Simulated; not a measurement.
# Se4CrNb2, a composed functional: a self-consistent calculation at fixed positions

Program: an electronic-structure code (development build), plane waves with its own PAW datasets. The cell is a slab in vacuum. It was generated, and needn't be a real material.

## Input

Lengths are in Å, energies in eV and positions fractional. Keys for the starting density, mixing and convergence are left out.

```yaml
crystal:
  lattice:
    - [7.201483, 0.0, 0.0]
    - [-2.67082, 5.9098, 0.0]
    - [0.0, 0.0, 19.47016207]
  atoms:
    - { symbol: Se, position: [0.251106, 0.973918, 0.43656545] }
    - { symbol: Se, position: [0.598453, 0.970341, 0.56343455] }
    - { symbol: Cr, position: [0.931223, 0.970647, 0.49806318] }
    - { symbol: Se, position: [0.737477, 0.523256, 0.4828146] }
    - { symbol: Se, position: [0.119884, 0.414, 0.51628719] }
    - { symbol: Nb, position: [0.400052, 0.265932, 0.54423613] }
    - { symbol: Nb, position: [0.461395, 0.662085, 0.45110902] }
kpoints:
  mp_grid: { grid: [3, 3, 1], shift: [0.5, 0.5, 0.0] }
magnetization:
  spin_polarized: false
scf:
  occupations: { method: fermi_dirac }
  lower_state_search: "off"
hamiltonian:
  pseudopotentials: { kind: paw }
  xc: { exchange: b88, correlation: pbe }
efield:
  axis: 3
  dipole_correction: true
  amplitude: 0.126
basis:
  ecutwfc: 420
```

## Result

- Free energy: -34436.4008 eV per cell, -4919.4858 eV per atom (its zero depends on the PAW datasets)
- Energy extrapolated to zero smearing: -34436.1606 eV per cell
- Valence electrons: 104
- k-points at the start of the run: 5
- Spin: not polarised

Electrons near each atom are the smooth valence density's integral over a sphere (radii in Å: Se 1.40, Cr 1.40, Nb 1.40). The spheres may overlap, only waves up to 11 Å⁻¹ are summed, and the values aren't ionic charges.

| Atom | Electrons |
|---|---|
| Se 1 | 14.91 |
| Se 2 | 14.88 |
| Cr 3 | 12.91 |
| Se 4 | 15.04 |
| Se 5 | 15.01 |
| Nb 6 | 11.10 |
| Nb 7 | 11.08 |

Long-wave Fourier components of the smooth valence density, as its integral over the cell times exp(-iG·r), in electrons:

| h k l | d, Å | Re | Im |
|---|---|---|---|
| 0 0 1 | 19.470 | -98.9 | -0.65 |
| 0 0 2 | 9.735 | 85.0 | 1.13 |
| 1 0 0 | 6.562 | -10.5 | -5.32 |
| 0 0 3 | 6.490 | -65.3 | -1.35 |
| 1 0 1 | 6.219 | 3.30 | 1.72 |
| 1 0 -1 | 6.219 | 13.9 | 7.16 |
| 0 1 0 | 5.910 | 7.37 | 0.47 |
| 1 -1 0 | 5.715 | 8.95 | 1.21 |
| 0 1 1 | 5.655 | 0.68 | 1.34 |
| 0 1 -1 | 5.655 | -11.7 | -1.50 |
| 1 -1 1 | 5.484 | -16.7 | -4.21 |
| 1 -1 -1 | 5.484 | -2.06 | 1.55 |
| 1 0 2 | 5.441 | 5.56 | 2.71 |
| 1 0 -2 | 5.441 | -12.6 | -6.73 |

This state isn't known to be the ground state.
